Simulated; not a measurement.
# Ce3Ga, PBE: a self-consistent calculation at fixed positions

Program: an electronic-structure code (development build), plane waves with its own PAW datasets. The cell is a known structure type with other elements put in, then strained and with its atoms displaced. It was generated, and needn't be a real material.

## Input

Lengths are in Å, energies in eV and positions fractional. Keys for the starting density, mixing and convergence are left out.

```yaml
crystal:
  lattice:
    - [5.186478, -0.029654, 0.080796]
    - [-0.029654, 5.432688, 0.007856]
    - [0.080796, 0.007856, 5.180452]
  atoms:
    - { symbol: Ce, position: [0.015757, 0.472126, 0.494663] }
    - { symbol: Ce, position: [0.48952, 0.008717, 0.506388] }
    - { symbol: Ce, position: [0.466631, 0.510101, 0.934197] }
    - { symbol: Ga, position: [0.958217, 0.020861, 0.01378] }
kpoints:
  mp_grid: { grid: [4, 4, 4], shift: [0.0, 0.5, 0.0] }
magnetization:
  spin_polarized: false
scf:
  occupations: { method: fermi_dirac }
  lower_state_search: "off"
hamiltonian:
  pseudopotentials: { kind: paw }
  xc: pbe
basis:
  ecutwfc: 420
```

## Result

- Free energy: -23509.1537 eV per cell, -5877.2884 eV per atom (its zero depends on the PAW datasets)
- Energy extrapolated to zero smearing: -23508.7610 eV per cell
- Valence electrons: 49
- k-points at the start of the run: 32
- Spin: not polarised

Electrons near each atom are the smooth valence density's integral over a sphere (radii in Å: Ce 1.40, Ga 1.40). The spheres may overlap, only waves up to 11 Å⁻¹ are summed, and the values aren't ionic charges.

| Atom | Electrons |
|---|---|
| Ce 1 | 9.32 |
| Ce 2 | 9.30 |
| Ce 3 | 9.33 |
| Ga 4 | 11.67 |

Long-wave Fourier components of the smooth valence density, as its integral over the cell times exp(-iG·r), in electrons:

| h k l | d, Å | Re | Im |
|---|---|---|---|
| 0 1 0 | 5.432 | 2.85 | -2.97 |
| 1 0 0 | 5.184 | 2.71 | -0.21 |
| 0 0 1 | 5.178 | 2.18 | 2.50 |
| 1 -1 0 | 3.772 | 3.27 | 6.55 |
| 0 1 1 | 3.754 | 4.03 | -2.48 |
| 0 1 -1 | 3.742 | 4.63 | 3.40 |
| 1 1 0 | 3.730 | 3.87 | 1.73 |
| 1 0 1 | 3.722 | 5.05 | -1.26 |
| 1 0 -1 | 3.608 | 3.63 | 6.06 |
| 1 -1 1 | 3.079 | 21.6 | 5.01 |
| 1 1 1 | 3.062 | 22.4 | 3.27 |
| 1 -1 -1 | 3.020 | 21.4 | 2.88 |
| 1 1 -1 | 2.992 | 22.1 | 1.16 |
| 0 2 0 | 2.716 | 19.3 | -1.77 |

This state isn't known to be the ground state.
